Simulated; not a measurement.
# B2Ru3Er, PBE: a self-consistent calculation at fixed positions

Program: an electronic-structure code (development build), plane waves with its own PAW datasets. The cell matches entry 1510672 of the Crystallography Open Database, at 1.003 times its volume per atom.

## Input

Lengths are in Å, energies in eV and positions fractional. Keys for the starting density, mixing and convergence are left out.

```yaml
crystal:
  lattice:
    - [2.736273, 4.739363, 0.0]
    - [-2.736273, 4.739363, 0.0]
    - [0.0, 0.0, 3.020061]
  atoms:
    - { symbol: B, position: [0.3333, 0.3334, 0.0] }
    - { symbol: B, position: [0.6666, 0.6667, 0.0] }
    - { symbol: Ru, position: [0.5, 0.5, 0.5] }
    - { symbol: Ru, position: [0.5, 0.0, 0.5] }
    - { symbol: Ru, position: [0.0, 0.5, 0.5] }
    - { symbol: Er, position: [0.0, 0.0, 0.0] }
kpoints:
  mp_grid: { grid: [4, 4, 6], shift: [0.0, 0.0, 0.0] }
magnetization:
  spin_polarized: false
scf:
  occupations: { method: fermi_dirac }
  lower_state_search: "off"
hamiltonian:
  pseudopotentials: { kind: paw }
  xc: pbe
basis:
  ecutwfc: 420
```

## Result

- Free energy: -30036.3987 eV per cell, -5006.0664 eV per atom (its zero depends on the PAW datasets)
- Energy extrapolated to zero smearing: -30036.0957 eV per cell
- Valence electrons: 76
- k-points at the start of the run: 28
- Spin: not polarised

Electrons near each atom are the smooth valence density's integral over a sphere (radii in Å: B 1.15, Ru 1.40, Er 1.40). The spheres may overlap, only waves up to 11 Å⁻¹ are summed, and the values aren't ionic charges.

| Atom | Electrons |
|---|---|
| B 1 | 3.18 |
| B 2 | 3.18 |
| Ru 3 | 15.52 |
| Ru 4 | 15.52 |
| Ru 5 | 15.52 |
| Er 6 | 20.09 |

Long-wave Fourier components of the smooth valence density, as its integral over the cell times exp(-iG·r), in electrons:

| h k l | d, Å | Re | Im |
|---|---|---|---|
| 0 1 0 | 4.739 | 3.07 | 0.00 |
| 1 0 0 | 4.739 | 3.07 | 0.00 |
| 1 1 0 | 4.739 | 3.07 | 0.00 |
| 0 0 1 | 3.020 | -11.7 | 0.00 |
| 1 -1 0 | 2.736 | 7.00 | 0.00 |
| 1 2 0 | 2.736 | 7.00 | 0.00 |
| 2 1 0 | 2.736 | 7.00 | 0.00 |
| 0 1 1 | 2.547 | 20.0 | 0.00 |
| 0 1 -1 | 2.547 | 20.0 | 0.00 |
| 1 0 1 | 2.547 | 20.0 | 0.00 |
| 1 0 -1 | 2.547 | 20.0 | 0.00 |
| 1 1 1 | 2.547 | 20.0 | 0.00 |
| 1 1 -1 | 2.547 | 20.0 | 0.00 |
| 0 2 0 | 2.370 | 33.4 | 0.00 |

This state isn't known to be the ground state.
